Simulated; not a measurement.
# CsCdBr3, a composed functional: a self-consistent calculation at fixed positions

Program: an electronic-structure code (development build), plane waves with its own PAW datasets. The cell is a known structure type with other elements put in, at an estimated volume. It was generated, and needn't be a real material.

## Input

Lengths are in Å, energies in eV and positions fractional. Keys for the starting density, mixing and convergence are left out.

```yaml
crystal:
  lattice:
    - [5.29149, 0.0, 0.0]
    - [0.0, 5.29149, 0.0]
    - [0.0, 0.0, 5.29149]
  atoms:
    - { symbol: Cs, position: [0.0, 0.0, 0.0] }
    - { symbol: Cd, position: [0.5, 0.5, 0.5] }
    - { symbol: Br, position: [0.0, 0.5, 0.5] }
    - { symbol: Br, position: [0.5, 0.0, 0.5] }
    - { symbol: Br, position: [0.5, 0.5, 0.0] }
kpoints:
  mp_grid: { grid: [2, 2, 2], shift: [0, 0, 0] }
magnetization:
  spin_polarized: false
scf:
  occupations: { method: methfessel_paxton, width: 0.0832 }
hamiltonian:
  pseudopotentials: { kind: paw }
  xc: { exchange: pbe, correlation: pbe, exx: { coeff: 0.379 } }
basis:
  ecutwfc: 420
```

## Result

The hybrid ran on the mesh above. Its free energy and density were then corrected to a 4×4×4 mesh, by adding the change that a PBE run showed between the two meshes.

- Free energy: -22300.1598 eV per cell, -4460.0320 eV per atom (its zero depends on the PAW datasets)
- Valence electrons: 50
- k-points at the start of the run: 4
- Spin: not polarised

Electrons near each atom are the smooth valence density's integral over a sphere (radii in Å: Cs 1.40, Cd 1.40, Br 1.40). The spheres may overlap, only waves up to 11 Å⁻¹ are summed, and the values aren't ionic charges.

| Atom | Electrons |
|---|---|
| Cs 1 | 6.70 |
| Cd 2 | 18.71 |
| Br 3 | 6.20 |
| Br 4 | 6.20 |
| Br 5 | 6.20 |

Long-wave Fourier components of the smooth valence density, as the integral over the cell of the density times exp(-iG·r), in electrons:

| h k l | d, Å | Re | Im |
|---|---|---|---|
| 0 0 1 | 5.292 | -16.4 | 0.00 |
| 0 1 0 | 5.292 | -16.4 | 0.00 |
| 1 0 0 | 5.292 | -16.4 | 0.00 |
| 0 1 1 | 3.742 | 15.4 | 0.00 |
| 0 1 -1 | 3.742 | 15.4 | 0.00 |
| 1 0 1 | 3.742 | 15.4 | 0.00 |
| 1 0 -1 | 3.742 | 15.4 | 0.00 |
| 1 1 0 | 3.742 | 15.4 | 0.00 |
| 1 -1 0 | 3.742 | 15.4 | 0.00 |
| 1 1 1 | 3.055 | -1.54 | 0.00 |
| 1 1 -1 | 3.055 | -1.54 | 0.00 |
| 1 -1 1 | 3.055 | -1.54 | 0.00 |
| 1 -1 -1 | 3.055 | -1.54 | 0.00 |
| 0 0 2 | 2.646 | 21.1 | 0.00 |

This state isn't known to be the ground state.
